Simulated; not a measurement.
# S2Ce2F2, PBE with spin-orbit coupling: a self-consistent calculation at fixed positions

Program: an electronic-structure code (development build), plane waves with its own PAW datasets. The cell is strained, with displaced atoms. It was generated, and needn't be a real material.

## Input

Lengths are in Å, energies in eV and positions fractional. Keys for the starting density, mixing and convergence are left out.

```yaml
crystal:
  lattice:
    - [4.008799, 0.048222, 0.029201]
    - [0.048222, 3.879271, 0.043386]
    - [0.050807, 0.075488, 7.141192]
  atoms:
    - { symbol: S, position: [0.282387, 0.217374, 0.661928] }
    - { symbol: S, position: [0.78815, 0.746132, 0.34066] }
    - { symbol: Ce, position: [0.257259, 0.259576, 0.238048], spin: 1, spin_axis: [0.00711, 0.01057, 0.99992] }
    - { symbol: Ce, position: [0.757895, 0.743532, 0.778562], spin: -1, spin_axis: [0.00711, 0.01057, 0.99992] }
    - { symbol: F, position: [0.745284, 0.228861, 0.001183] }
    - { symbol: F, position: [0.25422, 0.750199, 0.999755] }
kpoints:
  mp_grid: { grid: [5, 5, 3], shift: [0.0, 0.5, 0.0] }
magnetization:
  noncollinear: true
  spin_orbit: true
scf:
  occupations: { method: gaussian, width: 0.0193 }
hamiltonian:
  pseudopotentials: { kind: paw_fr }
  xc: pbe
basis:
  ecutwfc: 420
```

## Result

- Free energy: -16595.7095 eV per cell, -2765.9516 eV per atom (its zero depends on the PAW datasets)
- Energy extrapolated to zero smearing: -16595.7095 eV per cell
- Valence electrons: 50
- k-points at the start of the run: 75
- Spin: spinor wavefunctions
- Total spin moment of the cell: about (0.0, -0.7, -0.1) μB

Electrons near each atom are the smooth valence density's integral over a sphere (radii in Å: S 1.32, Ce 1.40, F 0.96). The spheres may overlap, only waves up to 11 Å⁻¹ are summed, and the values aren't ionic charges. The spin moments are the program's own, under a smooth weight round each atom that overlaps its neighbours', so an atom can show some of a neighbour's spin and they needn't add up to the total.

| Atom | Electrons | Spin moment (x, y, z), μB |
|---|---|---|
| S 1 | 5.42 | 0.00, 0.01, 0.00 |
| S 2 | 5.42 | 0.00, 0.01, 0.00 |
| Ce 3 | 9.26 | -0.18, -0.32, 0.29 |
| Ce 4 | 9.25 | 0.18, -0.30, -0.34 |
| F 5 | 6.72 | 0.00, -0.01, 0.00 |
| F 6 | 6.71 | 0.00, -0.01, 0.00 |

Long-wave Fourier components of the smooth valence density, as the integral over the cell of the density times exp(-iG·r), in electrons:

| h k l | d, Å | Re | Im |
|---|---|---|---|
| 0 0 1 | 7.139 | 10.3 | -0.12 |
| 1 0 0 | 4.008 | -0.17 | -0.04 |
| 0 1 0 | 3.878 | 0.85 | 0.14 |
| 0 0 2 | 3.570 | -2.63 | 1.18 |
| 1 0 1 | 3.516 | -6.12 | -0.19 |
| 1 0 -1 | 3.474 | 5.28 | 1.31 |
| 0 1 1 | 3.439 | -5.20 | 1.32 |
| 0 1 -1 | 3.377 | 5.88 | -0.20 |
| 1 1 0 | 2.821 | -2.44 | 1.70 |
| 1 -1 0 | 2.754 | 1.69 | -1.16 |
| 1 0 2 | 2.684 | -5.90 | 1.23 |
| 0 1 2 | 2.655 | -4.78 | -0.21 |
| 1 0 -2 | 2.647 | 5.07 | -0.69 |
| 1 1 1 | 2.647 | 12.1 | 0.43 |

This state isn't known to be the ground state. An open f shell has many self-consistent states, and a run often ends in a higher one.
